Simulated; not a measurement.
# Ir2Cr5Re, a composed functional: a self-consistent calculation at fixed positions

Program: an electronic-structure code (development build), plane waves with its own PAW datasets. The cell is a crystal's, with a point defect. It was generated, and needn't be a real material.

## Input

Lengths are in Å, energies in eV and positions fractional. Keys for the starting density, mixing and convergence are left out.

```yaml
crystal:
  lattice:
    - [4.61007, -0.023228, 0.077272]
    - [-0.023228, 4.793157, -0.028019]
    - [0.077272, -0.028019, 4.628576]
  atoms:
    - { symbol: Ir, position: [0.008527, 0.994934, 0.985769] }
    - { symbol: Ir, position: [0.503415, 0.507837, 0.506013] }
    - { symbol: Cr, position: [0.270865, 0.983939, 0.498214] }
    - { symbol: Cr, position: [0.487223, 0.757924, 0.011944] }
    - { symbol: Cr, position: [0.766345, 0.999115, 0.50514] }
    - { symbol: Cr, position: [0.512698, 0.236529, 0.045598] }
    - { symbol: Re, position: [0.012121, 0.514337, 0.749877] }
    - { symbol: Cr, position: [0.006628, 0.495581, 0.272906] }
kpoints:
  mp_grid: { grid: [4, 4, 4], shift: [0.0, 0.0, 0.0] }
magnetization:
  spin_polarized: false
scf:
  occupations: { method: fermi_dirac, width: 0.0756 }
  lower_state_search: "off"
hamiltonian:
  pseudopotentials: { kind: paw }
  xc: { exchange: { rpw86: 0.2, pbe: 0.8 }, correlation: pbe }
basis:
  ecutwfc: 420
```

## Result

- Free energy: -51695.5722 eV per cell, -6461.9465 eV per atom (its zero depends on the PAW datasets)
- Energy extrapolated to zero smearing: -51695.4485 eV per cell
- Valence electrons: 119
- k-points at the start of the run: 36
- Spin: not polarised

Electrons near each atom are the smooth valence density's integral over a sphere (radii in Å: Ir 1.40, Cr 1.40, Re 1.40). The spheres may overlap, only waves up to 11 Å⁻¹ are summed, and the values aren't ionic charges.

| Atom | Electrons |
|---|---|
| Ir 1 | 16.41 |
| Ir 2 | 16.45 |
| Cr 3 | 13.99 |
| Cr 4 | 13.93 |
| Cr 5 | 13.92 |
| Cr 6 | 13.86 |
| Re 7 | 14.15 |
| Cr 8 | 14.20 |

Long-wave Fourier components of the smooth valence density, as its integral over the cell times exp(-iG·r), in electrons:

| h k l | d, Å | Re | Im |
|---|---|---|---|
| 0 1 0 | 4.793 | 1.73 | 3.11 |
| 0 0 1 | 4.626 | -2.23 | -2.33 |
| 1 0 0 | 4.608 | -0.53 | -1.76 |
| 0 1 -1 | 3.348 | 7.78 | -2.17 |
| 1 -1 0 | 3.338 | -1.59 | 0.20 |
| 1 0 1 | 3.321 | 1.00 | 2.54 |
| 0 1 1 | 3.309 | 1.24 | 0.56 |
| 1 1 0 | 3.306 | 3.60 | 0.60 |
| 1 0 -1 | 3.212 | 0.70 | -3.99 |
| 1 -1 1 | 2.749 | -1.65 | 2.08 |
| 1 1 1 | 2.710 | 1.29 | 2.75 |
| 1 1 -1 | 2.670 | 0.52 | -2.51 |
| 1 -1 -1 | 2.666 | 1.17 | -3.93 |
| 0 2 0 | 2.396 | 29.2 | 0.20 |

This state isn't known to be the ground state.
